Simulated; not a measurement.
# K3TlAg2As2, a composed functional: a self-consistent calculation at fixed positions

Program: an electronic-structure code (development build), plane waves with its own PAW datasets. The cell is a crystal's, with a point defect. It was generated, and needn't be a real material.

## Input

Lengths are in Å, energies in eV and positions fractional. Keys for the starting density, mixing and convergence are left out.

```yaml
crystal:
  lattice:
    - [3.075414, 5.332398, 0.007783]
    - [-3.093366, 5.342763, 0.001408]
    - [-3.079808, 1.790677, 7.352808]
  atoms:
    - { symbol: K, position: [0.504796, 0.99579, 0.50038] }
    - { symbol: Tl, position: [0.499383, 0.51152, 0.00282] }
    - { symbol: Ag, position: [0.99828, 0.491917, 0.011224] }
    - { symbol: Ag, position: [0.496705, 0.006343, 0.999831] }
    - { symbol: K, position: [0.12697, 0.801512, 0.285573] }
    - { symbol: K, position: [0.893463, 0.186418, 0.708901] }
    - { symbol: As, position: [0.76682, 0.465824, 0.268757] }
    - { symbol: As, position: [0.260932, 0.504903, 0.750829] }
kpoints:
  mp_grid: { grid: [4, 4, 3], shift: [0.5, 0.5, 0.5] }
magnetization:
  spin_polarized: false
scf:
  occupations: { method: methfessel_paxton, width: 0.2743 }
  lower_state_search: "off"
hamiltonian:
  pseudopotentials: { kind: paw }
  xc: { exchange: { slater: 0.47, rpw86: 0.53 }, correlation: pbe }
basis:
  ecutwfc: 420
```

## Result

- Free energy: -40547.8911 eV per cell, -5068.4864 eV per atom (its zero depends on the PAW datasets)
- Energy extrapolated to zero smearing: -40547.8852 eV per cell
- Valence electrons: 108
- k-points at the start of the run: 24
- Spin: not polarised

Electrons near each atom are the smooth valence density's integral over a sphere (radii in Å: K 1.40, Tl 1.40, Ag 1.40, As 1.40). The spheres may overlap, only waves up to 11 Å⁻¹ are summed, and the values aren't ionic charges.

| Atom | Electrons |
|---|---|
| K 1 | 7.79 |
| Tl 2 | 11.42 |
| Ag 3 | 18.04 |
| Ag 4 | 18.01 |
| K 5 | 7.83 |
| K 6 | 7.84 |
| As 7 | 14.01 |
| As 8 | 14.01 |

Long-wave Fourier components of the smooth valence density, as its integral over the cell times exp(-iG·r), in electrons:

| h k l | d, Å | Re | Im |
|---|---|---|---|
| 0 0 1 | 7.354 | 33.6 | -1.38 |
| 0 1 1 | 5.197 | -7.36 | 1.08 |
| 1 0 0 | 5.187 | -6.34 | -0.74 |
| 1 1 0 | 5.186 | -14.3 | -1.72 |
| 0 1 0 | 4.815 | -23.3 | -2.69 |
| 1 1 1 | 4.808 | -37.4 | 0.94 |
| 1 0 -1 | 4.797 | -22.0 | 0.70 |
| 1 0 1 | 3.839 | 10.2 | -4.24 |
| 0 1 2 | 3.838 | 11.6 | 0.45 |
| 1 1 -1 | 3.832 | 0.29 | -0.22 |
| 0 0 2 | 3.677 | 9.66 | 0.14 |
| 0 1 -1 | 3.405 | -20.3 | -1.58 |
| 1 1 2 | 3.404 | -35.9 | 0.43 |
| 1 0 -2 | 3.395 | -22.0 | 2.78 |

This state isn't known to be the ground state.
